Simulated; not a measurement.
# Zn4Ti4, a composed functional: a self-consistent calculation at fixed positions

Program: an electronic-structure code (development build), plane waves with its own PAW datasets. The cell is a slab in vacuum. It was generated, and needn't be a real material.

## Input

Lengths are in Å, energies in eV and positions fractional. Keys for the starting density, mixing and convergence are left out.

```yaml
crystal:
  lattice:
    - [6.494035, 0.0, 0.0]
    - [-0.105977, 4.397613, 0.0]
    - [0.0, 0.0, 15.575143]
  atoms:
    - { symbol: Zn, position: [0.71714, 0.755615, 0.07812] }
    - { symbol: Zn, position: [0.251328, 0.257182, 0.20606] }
    - { symbol: Zn, position: [0.026543, 0.237147, 0.06414] }
    - { symbol: Zn, position: [0.446222, 0.751843, 0.22019] }
    - { symbol: Ti, position: [0.247265, 0.730925, 0.065959] }
    - { symbol: Ti, position: [0.717332, 0.283095, 0.215972] }
    - { symbol: Ti, position: [0.49386, 0.210511, 0.084817] }
    - { symbol: Ti, position: [0.000973, 0.744908, 0.211437] }
kpoints:
  mp_grid: { grid: [3, 4, 1], shift: [0.5, 0.5, 0.0] }
magnetization:
  spin_polarized: false
scf:
  occupations: { method: cold, width: 0.0232 }
  lower_state_search: "off"
hamiltonian:
  pseudopotentials: { kind: paw }
  xc: { exchange: rpw86, correlation: none }
basis:
  ecutwfc: 420
```

## Result

- Free energy: -23211.3223 eV per cell, -2901.4153 eV per atom (its zero depends on the PAW datasets)
- Energy extrapolated to zero smearing: -23211.3217 eV per cell
- Valence electrons: 96
- k-points at the start of the run: 6
- Spin: not polarised

Electrons near each atom are the smooth valence density's integral over a sphere (radii in Å: Zn 1.40, Ti 1.40). The spheres may overlap, only waves up to 11 Å⁻¹ are summed, and the values aren't ionic charges.

| Atom | Electrons |
|---|---|
| Zn 1 | 11.29 |
| Zn 2 | 11.48 |
| Zn 3 | 11.24 |
| Zn 4 | 11.35 |
| Ti 5 | 10.86 |
| Ti 6 | 10.78 |
| Ti 7 | 11.01 |
| Ti 8 | 10.74 |

Long-wave Fourier components of the smooth valence density, as its integral over the cell times exp(-iG·r), in electrons:

| h k l | d, Å | Re | Im |
|---|---|---|---|
| 0 0 1 | 15.575 | 52.8 | -66.6 |
| 0 0 2 | 7.788 | -13.0 | -54.8 |
| 1 0 0 | 6.492 | -3.88 | -6.39 |
| 1 0 1 | 5.992 | -5.01 | 0.68 |
| 1 0 -1 | 5.992 | 3.47 | -7.74 |
| 0 0 3 | 5.192 | -18.4 | -8.38 |
| 1 0 2 | 4.987 | 0.60 | 3.83 |
| 1 0 -2 | 4.987 | 6.75 | -1.56 |
| 0 1 0 | 4.398 | -0.22 | 0.41 |
| 0 1 1 | 4.232 | 1.70 | 1.03 |
| 0 1 -1 | 4.232 | 1.13 | -1.54 |
| 1 0 3 | 4.055 | 5.06 | 0.34 |
| 1 0 -3 | 4.055 | 2.14 | 2.02 |
| 0 0 4 | 3.894 | 12.0 | -5.43 |

This state isn't known to be the ground state.
